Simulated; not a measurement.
# Pb2Ru2, PBE with spin-orbit coupling: a self-consistent calculation at fixed positions

Program: an electronic-structure code (development build), plane waves with its own PAW datasets. The cell is a known structure type with other elements put in, at an estimated volume. It was generated, and needn't be a real material.

## Input

Lengths are in Å, energies in eV and positions fractional. Keys for the starting density, mixing and convergence are left out.

```yaml
crystal:
  lattice:
    - [3.99235402, 0.0, 0.0]
    - [-1.99617651, 3.45748, 0.0]
    - [0.0, 0.0, 5.56509906]
  atoms:
    - { symbol: Pb, position: [0.3333, 0.6667, 0.25] }
    - { symbol: Pb, position: [0.6666, 0.3333, 0.75] }
    - { symbol: Ru, position: [0.0, 0.0, 0.0], spin: 2, spin_axis: [0.50127, 0.69123, 0.52051] }
    - { symbol: Ru, position: [0.0, 0.0, 0.5], spin: 2, spin_axis: [0.50127, 0.69123, 0.52051] }
kpoints:
  mp_grid: { grid: [5, 5, 3], shift: [0.0, 0.0, 0.5] }
magnetization:
  noncollinear: true
  spin_orbit: true
scf:
  occupations: { method: fermi_dirac, width: 0.0274 }
hamiltonian:
  pseudopotentials: { kind: paw_fr }
  xc: pbe
basis:
  ecutwfc: 420
```

## Result

- Free energy: -35648.0286 eV per cell, -8912.0072 eV per atom (its zero depends on the PAW datasets)
- Energy extrapolated to zero smearing: -35648.0227 eV per cell
- Valence electrons: 60
- k-points at the start of the run: 75
- Spin: spinor wavefunctions
- Total spin moment of the cell: about (0.0, 0.0, 0.3) μB

Electrons near each atom are the smooth valence density's integral over a sphere (radii in Å: Pb 1.40, Ru 1.40). The spheres may overlap, only waves up to 11 Å⁻¹ are summed, and the values aren't ionic charges. The spin moments are the program's own, under a smooth weight round each atom that overlaps its neighbours', so an atom can show some of a neighbour's spin and they needn't add up to the total.

| Atom | Electrons | Spin moment (x, y, z), μB |
|---|---|---|
| Pb 1 | 12.37 | 0.00, 0.00, 0.00 |
| Pb 2 | 12.37 | 0.00, 0.00, 0.00 |
| Ru 3 | 15.31 | 0.00, 0.01, 0.14 |
| Ru 4 | 15.31 | 0.00, 0.01, 0.14 |

Long-wave Fourier components of the smooth valence density, as its integral over the cell times exp(-iG·r), in electrons:

| h k l | d, Å | Re | Im |
|---|---|---|---|
| 1 0 0 | 3.458 | 13.2 | 0.00 |
| 0 1 0 | 3.458 | 13.2 | 0.00 |
| 1 -1 0 | 3.458 | 13.2 | 0.00 |
| 1 0 1 | 2.937 | -12.6 | 0.00 |
| 1 0 -1 | 2.937 | 12.6 | 0.00 |
| 0 1 1 | 2.937 | 12.6 | 0.00 |
| 0 1 -1 | 2.937 | -12.6 | 0.00 |
| 1 -1 1 | 2.937 | 12.6 | 0.00 |
| 1 -1 -1 | 2.937 | -12.6 | 0.00 |
| 0 0 2 | 2.783 | 4.11 | 0.00 |
| 1 0 2 | 2.168 | 18.0 | 0.00 |
| 1 0 -2 | 2.168 | 18.0 | 0.00 |
| 0 1 2 | 2.168 | 18.0 | 0.00 |
| 0 1 -2 | 2.168 | 18.0 | 0.00 |

This state isn't known to be the ground state.
